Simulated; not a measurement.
# P4N4O2, PBE0: a self-consistent calculation at fixed positions

Program: an electronic-structure code (development build), plane waves with its own PAW datasets. The cell is a known structure type with other elements put in, at an estimated volume. It was generated, and needn't be a real material.

## Input

Lengths are in Å, energies in eV and positions fractional. Keys for the starting density, mixing and convergence are left out.

```yaml
crystal:
  lattice:
    - [4.584895, 2.820749, 0.0]
    - [4.584895, -2.820749, 0.0]
    - [0.0, 0.0, -5.02965]
  atoms:
    - { symbol: P, position: [0.31, 0.02, 0.595] }
    - { symbol: P, position: [0.69, 0.98, 0.095] }
    - { symbol: P, position: [0.98, 0.69, 0.595] }
    - { symbol: P, position: [0.02, 0.31, 0.095] }
    - { symbol: "N", position: [0.334, 0.052, 0.256] }
    - { symbol: "N", position: [0.666, 0.948, 0.756] }
    - { symbol: "N", position: [0.948, 0.666, 0.256] }
    - { symbol: "N", position: [0.052, 0.334, 0.756] }
    - { symbol: O, position: [0.286, 0.714, 0.77] }
    - { symbol: O, position: [0.714, 0.286, 0.27] }
kpoints:
  mp_grid: { grid: [3, 3, 2], shift: [0, 0, 0] }
magnetization:
  spin_polarized: false
scf:
  occupations: { method: gaussian, width: 0.1613 }
hamiltonian:
  pseudopotentials: { kind: paw }
  xc: pbe0
basis:
  ecutwfc: 420
```

## Result

The hybrid ran on the mesh above. Its free energy and density were then corrected to a 4×4×4 mesh, by adding the change that a PBE run showed between the two meshes.

- Free energy: -5685.1761 eV per cell, -568.5176 eV per atom (its zero depends on the PAW datasets)
- Valence electrons: 52
- k-points at the start of the run: 8
- Spin: not polarised

Electrons near each atom are the smooth valence density's integral over a sphere (radii in Å: P 1.39, N 1.02, O 0.95). The spheres may overlap, only waves up to 11 Å⁻¹ are summed, and the values aren't ionic charges.

| Atom | Electrons |
|---|---|
| P 1 | 5.54 |
| P 2 | 5.54 |
| P 3 | 5.54 |
| P 4 | 5.54 |
| N 5 | 5.07 |
| N 6 | 5.07 |
| N 7 | 5.07 |
| N 8 | 5.07 |
| O 9 | 5.57 |
| O 10 | 5.57 |

Long-wave Fourier components of the smooth valence density, as its integral over the cell times exp(-iG·r), in electrons:

| h k l | d, Å | Re | Im |
|---|---|---|---|
| 0 1 0 | 4.805 | 5.20 | 0.00 |
| 1 0 0 | 4.805 | 5.20 | 0.00 |
| 1 1 0 | 4.585 | -7.57 | 0.00 |
| 0 1 1 | 3.474 | -6.97 | -1.66 |
| 0 1 -1 | 3.474 | 6.97 | -1.66 |
| 1 0 1 | 3.474 | 6.97 | 1.66 |
| 1 0 -1 | 3.474 | -6.97 | 1.66 |
| 1 -1 0 | 2.821 | -11.6 | 0.00 |
| 1 2 0 | 2.688 | -11.6 | 0.00 |
| 2 1 0 | 2.688 | -11.6 | 0.00 |
| 0 0 2 | 2.515 | -17.6 | -0.82 |
| 1 -1 1 | 2.460 | -12.4 | 3.85 |
| 1 -1 -1 | 2.460 | 12.4 | 3.85 |
| 0 2 0 | 2.402 | -4.62 | 0.00 |

This state isn't known to be the ground state.
